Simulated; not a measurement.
# K2Gd2Cu2Se6, a composed functional: a self-consistent calculation at fixed positions

Program: an electronic-structure code (development build), plane waves with its own PAW datasets. The cell is a known structure type with other elements put in, at an estimated volume. It was generated, and needn't be a real material.

## Input

Lengths are in Å, energies in eV and positions fractional. Keys for the starting density, mixing and convergence are left out.

```yaml
crystal:
  lattice:
    - [4.192429, 0.0, 0.0]
    - [2.096214, -6.960911, 0.0]
    - [0.0, 0.0, -10.690949]
  atoms:
    - { symbol: K, position: [0.74636, 0.50728, 0.75] }
    - { symbol: K, position: [0.25364, 0.49272, 0.25] }
    - { symbol: Gd, position: [0.0, 0.0, 0.0] }
    - { symbol: Gd, position: [0.0, 0.0, 0.5] }
    - { symbol: Cu, position: [0.46756, 0.06488, 0.75] }
    - { symbol: Cu, position: [0.53244, 0.93512, 0.25] }
    - { symbol: Se, position: [0.36362, 0.27276, 0.93771] }
    - { symbol: Se, position: [0.63638, 0.72724, 0.43771] }
    - { symbol: Se, position: [0.63638, 0.72724, 0.06229] }
    - { symbol: Se, position: [0.36362, 0.27276, 0.56229] }
    - { symbol: Se, position: [0.06933, 0.86134, 0.75] }
    - { symbol: Se, position: [0.93067, 0.13866, 0.25] }
kpoints:
  mp_grid: { grid: [5, 3, 2], shift: [0.5, 0.5, 0.0] }
magnetization:
  spin_polarized: false
scf:
  occupations: { method: fermi_dirac }
  lower_state_search: "off"
hamiltonian:
  pseudopotentials: { kind: paw }
  xc: { exchange: { pbe: 0.26, rpbe: 0.74 }, correlation: lyp }
basis:
  ecutwfc: 420
```

## Result

- Free energy: -67849.0048 eV per cell, -5654.0837 eV per atom (its zero depends on the PAW datasets)
- Energy extrapolated to zero smearing: -67848.5785 eV per cell
- Valence electrons: 188
- k-points at the start of the run: 16
- Spin: not polarised

Electrons near each atom are the smooth valence density's integral over a sphere (radii in Å: K 1.40, Gd 1.40, Cu 1.40, Se 1.40). The spheres may overlap, only waves up to 11 Å⁻¹ are summed, and the values aren't ionic charges.

| Atom | Electrons |
|---|---|
| K 1 | 7.84 |
| K 2 | 7.84 |
| Gd 3 | 15.78 |
| Gd 4 | 15.78 |
| Cu 5 | 18.51 |
| Cu 6 | 18.51 |
| Se 7 | 15.06 |
| Se 8 | 15.06 |
| Se 9 | 15.06 |
| Se 10 | 15.06 |
| Se 11 | 15.14 |
| Se 12 | 15.14 |

Long-wave Fourier components of the smooth valence density, as its integral over the cell times exp(-iG·r), in electrons:

| h k l | d, Å | Re | Im |
|---|---|---|---|
| 0 1 0 | 6.961 | 59.6 | 0.00 |
| 0 1 1 | 5.833 | 13.0 | 0.00 |
| 0 1 -1 | 5.833 | -13.0 | 0.00 |
| 0 0 2 | 5.346 | -7.69 | 0.00 |
| 0 1 2 | 4.240 | -12.9 | 0.00 |
| 0 1 -2 | 4.240 | -12.9 | 0.00 |
| 1 0 0 | 4.014 | -16.6 | 0.00 |
| 1 1 0 | 4.014 | -16.6 | 0.00 |
| 1 0 1 | 3.758 | 19.2 | 0.00 |
| 1 0 -1 | 3.758 | -19.2 | 0.00 |
| 1 1 1 | 3.758 | -19.2 | 0.00 |
| 1 1 -1 | 3.758 | 19.2 | 0.00 |
| 0 2 0 | 3.481 | 6.14 | 0.00 |
| 0 2 1 | 3.309 | -4.81 | 0.00 |

This state isn't known to be the ground state.
